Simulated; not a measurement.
# Ba2O6NaOs, a composed functional: a self-consistent calculation at fixed positions

Program: an electronic-structure code (development build), plane waves with its own PAW datasets. The cell is strained, with displaced atoms. It was generated, and needn't be a real material.

## Input

Lengths are in Å, energies in eV and positions fractional. Keys for the starting density, mixing and convergence are left out.

```yaml
crystal:
  lattice:
    - [-0.000892, 4.195046, 4.181272]
    - [4.193707, -0.01383, 4.19421]
    - [4.183636, 4.197914, -0.003759]
  atoms:
    - { symbol: Ba, position: [0.23608, 0.260924, 0.242286] }
    - { symbol: Ba, position: [0.754554, 0.746198, 0.752316] }
    - { symbol: O, position: [0.792844, 0.251673, 0.223887] }
    - { symbol: O, position: [0.21118, 0.774262, 0.228629] }
    - { symbol: O, position: [0.215318, 0.781143, 0.778071] }
    - { symbol: O, position: [0.775785, 0.233829, 0.757425] }
    - { symbol: O, position: [0.226608, 0.222066, 0.768704] }
    - { symbol: O, position: [0.794958, 0.784667, 0.210952] }
    - { symbol: Na, position: [0.503143, 0.512435, 0.506778] }
    - { symbol: Os, position: [0.990144, 0.987474, 0.002299] }
kpoints:
  mp_grid: { grid: [4, 4, 4], shift: [0.5, 0.5, 0.0] }
magnetization:
  spin_polarized: false
scf:
  occupations: { method: gaussian, width: 0.0117 }
  lower_state_search: "off"
hamiltonian:
  pseudopotentials: { kind: paw }
  xc: { exchange: { rpw86: 0.33, pbe: 0.67 }, correlation: pbe }
basis:
  ecutwfc: 420
```

## Result

- Free energy: -28254.9274 eV per cell, -2825.4927 eV per atom (its zero depends on the PAW datasets)
- Energy extrapolated to zero smearing: -28254.9270 eV per cell
- Valence electrons: 81
- k-points at the start of the run: 32
- Spin: not polarised

Electrons near each atom are the smooth valence density's integral over a sphere (radii in Å: Ba 1.40, O 0.95, Na 1.40, Os 1.40). The spheres may overlap, only waves up to 11 Å⁻¹ are summed, and the values aren't ionic charges.

| Atom | Electrons |
|---|---|
| Ba 1 | 7.35 |
| Ba 2 | 7.34 |
| O 3 | 5.62 |
| O 4 | 5.70 |
| O 5 | 5.76 |
| O 6 | 5.67 |
| O 7 | 5.65 |
| O 8 | 5.91 |
| Na 9 | 8.57 |
| Os 10 | 16.48 |

Long-wave Fourier components of the smooth valence density, as the integral over the cell of the density times exp(-iG·r), in electrons:

| h k l | d, Å | Re | Im |
|---|---|---|---|
| 0 1 0 | 4.857 | 8.36 | 1.14 |
| 0 0 1 | 4.841 | 9.63 | 0.39 |
| 1 0 0 | 4.837 | 12.3 | 0.73 |
| 1 1 1 | 4.836 | 8.35 | 2.40 |
| 1 0 1 | 4.203 | 18.8 | -1.67 |
| 1 1 0 | 4.190 | 19.1 | 0.44 |
| 0 1 1 | 4.189 | 18.7 | 1.66 |
| 0 1 -1 | 2.973 | 13.9 | 0.74 |
| 1 -1 0 | 2.971 | 14.0 | -1.07 |
| 1 2 1 | 2.966 | 13.8 | 3.12 |
| 1 1 2 | 2.963 | 13.4 | 0.73 |
| 2 1 1 | 2.962 | 13.9 | -0.59 |
| 1 0 -1 | 2.959 | 14.4 | 2.13 |
| 1 -1 1 | 2.538 | 1.07 | -0.54 |

This state isn't known to be the ground state.
